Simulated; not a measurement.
# Rh3B2Ce, PBE: a self-consistent calculation at fixed positions

Program: an electronic-structure code (development build), plane waves with its own PAW datasets. The cell matches entry 1533605 of the Crystallography Open Database, at 1.027 times its volume per atom.

## Input

Lengths are in Å, energies in eV and positions fractional. Keys for the starting density, mixing and convergence are left out.

```yaml
crystal:
  lattice:
    - [5.5183759, 0.0, 0.0]
    - [-2.75918795, 4.77905477, 0.0]
    - [0.0, 0.0, 3.10723908]
  atoms:
    - { symbol: Rh, position: [0.0, 0.5, 0.5], spin: 1.0 }
    - { symbol: Rh, position: [0.5, 0.0, 0.5], spin: 1.0 }
    - { symbol: Rh, position: [0.5, 0.5, 0.5], spin: 1.0 }
    - { symbol: B, position: [0.3333, 0.6667, 0.0] }
    - { symbol: B, position: [0.6666, 0.3333, 0.0] }
    - { symbol: Ce, position: [0.0, 0.0, 0.0], spin: 1.0 }
kpoints:
  mp_grid: { grid: [4, 4, 6], shift: [0.0, 0.0, 0.0] }
magnetization:
  spin_polarized: true
scf:
  occupations: { method: fermi_dirac }
hamiltonian:
  pseudopotentials: { kind: paw }
  xc: pbe
basis:
  ecutwfc: 420
```

## Result

- Free energy: -26100.3289 eV per cell, -4350.0548 eV per atom (its zero depends on the PAW datasets)
- Energy extrapolated to zero smearing: -26100.2542 eV per cell
- Valence electrons: 69
- k-points at the start of the run: 28
- Spin: collinear
- Total spin moment of the cell: about 0.6 μB

Electrons near each atom are the smooth valence density's integral over a sphere (radii in Å: Rh 1.40, B 1.15, Ce 1.40). The spheres may overlap, only waves up to 11 Å⁻¹ are summed, and the values aren't ionic charges. The spin moments are the program's own, from other spheres that don't overlap.

| Atom | Electrons | Spin moment, μB |
|---|---|---|
| Rh 1 | 16.57 | -0.02 |
| Rh 2 | 16.57 | -0.02 |
| Rh 3 | 16.57 | -0.02 |
| B 4 | 2.95 | 0.00 |
| B 5 | 2.95 | 0.00 |
| Ce 6 | 9.43 | 0.62 |

Long-wave Fourier components of the smooth valence density, as its integral over the cell times exp(-iG·r), in electrons:

| h k l | d, Å | Re | Im |
|---|---|---|---|
| 0 1 0 | 4.779 | -8.22 | 0.00 |
| 1 0 0 | 4.779 | -8.22 | 0.00 |
| 1 -1 0 | 4.779 | -8.22 | 0.00 |
| 0 0 1 | 3.107 | -25.3 | 0.00 |
| 1 1 0 | 2.759 | -3.85 | 0.00 |
| 1 -2 0 | 2.759 | -3.85 | 0.00 |
| 2 -1 0 | 2.759 | -3.85 | 0.00 |
| 0 1 1 | 2.605 | 11.7 | 0.00 |
| 0 1 -1 | 2.605 | 11.7 | 0.00 |
| 1 0 1 | 2.605 | 11.7 | 0.00 |
| 1 0 -1 | 2.605 | 11.7 | 0.00 |
| 1 -1 1 | 2.605 | 11.7 | 0.00 |
| 1 -1 -1 | 2.605 | 11.7 | 0.00 |
| 0 2 0 | 2.389 | 27.4 | 0.00 |

This state isn't known to be the ground state. An open f shell has many self-consistent states, and a run often ends in a higher one.
